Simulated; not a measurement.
# Pb6Sc2, PBE: a self-consistent calculation at fixed positions

Program: an electronic-structure code (development build), plane waves with its own PAW datasets. The cell is disordered. It was generated, and needn't be a real material.

## Input

Lengths are in Å, energies in eV and positions fractional. Keys for the starting density, mixing and convergence are left out.

```yaml
crystal:
  lattice:
    - [6.92868, 2.333724, 0.479293]
    - [0.006941, 5.03734, -0.361578]
    - [0.487983, -1.07117, 5.698773]
  atoms:
    - { symbol: Pb, position: [0.275693, 0.658092, 0.803663] }
    - { symbol: Pb, position: [0.450587, 0.087429, 0.830848] }
    - { symbol: Pb, position: [0.937662, 0.306268, 0.517865] }
    - { symbol: Pb, position: [0.773595, 0.865762, 0.451768] }
    - { symbol: Pb, position: [0.049135, 0.26192, 0.026089] }
    - { symbol: Pb, position: [0.616666, 0.43766, 0.232708] }
    - { symbol: Sc, position: [0.366445, 0.063033, 0.333135] }
    - { symbol: Sc, position: [0.845163, 0.828622, 0.938564] }
kpoints:
  mp_grid: { grid: [3, 4, 3], shift: [0.5, 0.0, 0.5] }
magnetization:
  spin_polarized: false
scf:
  occupations: { method: fermi_dirac }
  lower_state_search: "off"
hamiltonian:
  pseudopotentials: { kind: paw }
  xc: pbe
basis:
  ecutwfc: 420
```

## Result

- Free energy: -75705.9295 eV per cell, -9463.2412 eV per atom (its zero depends on the PAW datasets)
- Energy extrapolated to zero smearing: -75705.8469 eV per cell
- Valence electrons: 106
- k-points at the start of the run: 19
- Spin: not polarised

Electrons near each atom are the smooth valence density's integral over a sphere (radii in Å: Pb 1.40, Sc 1.40). The spheres may overlap, only waves up to 11 Å⁻¹ are summed, and the values aren't ionic charges.

| Atom | Electrons |
|---|---|
| Pb 1 | 12.22 |
| Pb 2 | 12.40 |
| Pb 3 | 12.31 |
| Pb 4 | 12.39 |
| Pb 5 | 12.34 |
| Pb 6 | 12.25 |
| Sc 7 | 9.56 |
| Sc 8 | 9.68 |

Long-wave Fourier components of the smooth valence density, as its integral over the cell times exp(-iG·r), in electrons:

| h k l | d, Å | Re | Im |
|---|---|---|---|
| 1 0 0 | 6.843 | 1.04 | 6.21 |
| 0 0 1 | 5.538 | 3.48 | 0.97 |
| 1 0 1 | 4.740 | 13.4 | -8.66 |
| 1 1 0 | 4.622 | -12.4 | -5.00 |
| 0 1 0 | 4.579 | 7.79 | -8.88 |
| 0 1 -1 | 4.191 | 8.28 | -3.85 |
| 1 0 -1 | 3.971 | -12.6 | -13.4 |
| 1 1 -1 | 3.907 | 13.7 | 5.41 |
| 2 0 0 | 3.421 | 1.36 | 16.1 |
| 2 1 0 | 3.359 | -7.45 | -11.0 |
| 1 -1 1 | 3.314 | -6.47 | -14.4 |
| 1 -1 0 | 3.310 | -0.20 | 3.38 |
| 1 1 1 | 3.273 | -9.47 | 2.10 |
| 2 0 1 | 3.176 | -4.73 | -8.41 |

This state isn't known to be the ground state.
